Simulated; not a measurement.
# O4ISnBi2, HSE06: a self-consistent calculation at fixed positions

Program: an electronic-structure code (development build), plane waves with its own PAW datasets. The cell is a known structure type with other elements put in, at an estimated volume. It was generated, and needn't be a real material.

## Input

Lengths are in Å, energies in eV and positions fractional. Keys for the starting density, mixing and convergence are left out.

```yaml
crystal:
  lattice:
    - [3.90736, 0.0, 0.0]
    - [0.0, 3.90736, 0.0]
    - [0.0, 0.0, 9.469614]
  atoms:
    - { symbol: O, position: [0.5, 0.0, 0.85] }
    - { symbol: O, position: [0.0, 0.5, 0.85] }
    - { symbol: O, position: [0.5, 0.0, 0.15] }
    - { symbol: O, position: [0.0, 0.5, 0.15] }
    - { symbol: I, position: [0.0, 0.0, 0.5] }
    - { symbol: Sn, position: [0.0, 0.0, 0.0] }
    - { symbol: Bi, position: [0.5, 0.5, 0.7365] }
    - { symbol: Bi, position: [0.5, 0.5, 0.2635] }
kpoints:
  mp_grid: { grid: [3, 3, 1], shift: [0, 0, 0] }
magnetization:
  spin_polarized: false
scf:
  occupations: { method: fermi_dirac }
hamiltonian:
  pseudopotentials: { kind: paw }
  xc: hse06
basis:
  ecutwfc: 420
```

## Result

The hybrid ran on the mesh above. Its free energy and density were then corrected to a 5×5×2 mesh, by adding the change that a PBE run showed between the two meshes.

- Free energy: -40612.7439 eV per cell, -5076.5930 eV per atom (its zero depends on the PAW datasets)
- Valence electrons: 85
- k-points at the start of the run: 3
- Spin: not polarised

Electrons near each atom are the smooth valence density's integral over a sphere (radii in Å: O 0.95, I 1.40, Sn 1.40, Bi 1.40). The spheres may overlap, only waves up to 11 Å⁻¹ are summed, and the values aren't ionic charges.

| Atom | Electrons |
|---|---|
| O 1 | 5.68 |
| O 2 | 5.68 |
| O 3 | 5.68 |
| O 4 | 5.68 |
| I 5 | 15.15 |
| Sn 6 | 11.94 |
| Bi 7 | 12.71 |
| Bi 8 | 12.71 |

Long-wave Fourier components of the smooth valence density, as its integral over the cell times exp(-iG·r), in electrons:

| h k l | d, Å | Re | Im |
|---|---|---|---|
| 0 0 1 | 9.470 | 8.43 | 0.00 |
| 0 0 2 | 4.735 | -4.20 | 0.00 |
| 0 1 0 | 3.907 | 2.48 | 0.00 |
| 1 0 0 | 3.907 | 2.48 | 0.00 |
| 0 1 1 | 3.612 | -0.70 | 0.00 |
| 0 1 -1 | 3.612 | -0.70 | 0.00 |
| 1 0 1 | 3.612 | -0.70 | 0.00 |
| 1 0 -1 | 3.612 | -0.70 | 0.00 |
| 0 0 3 | 3.156 | -15.7 | 0.00 |
| 0 1 2 | 3.014 | 33.8 | 0.00 |
| 0 1 -2 | 3.014 | 33.8 | 0.00 |
| 1 0 2 | 3.014 | 33.8 | 0.00 |
| 1 0 -2 | 3.014 | 33.8 | 0.00 |
| 1 1 0 | 2.763 | 14.1 | 0.00 |

This state isn't known to be the ground state.
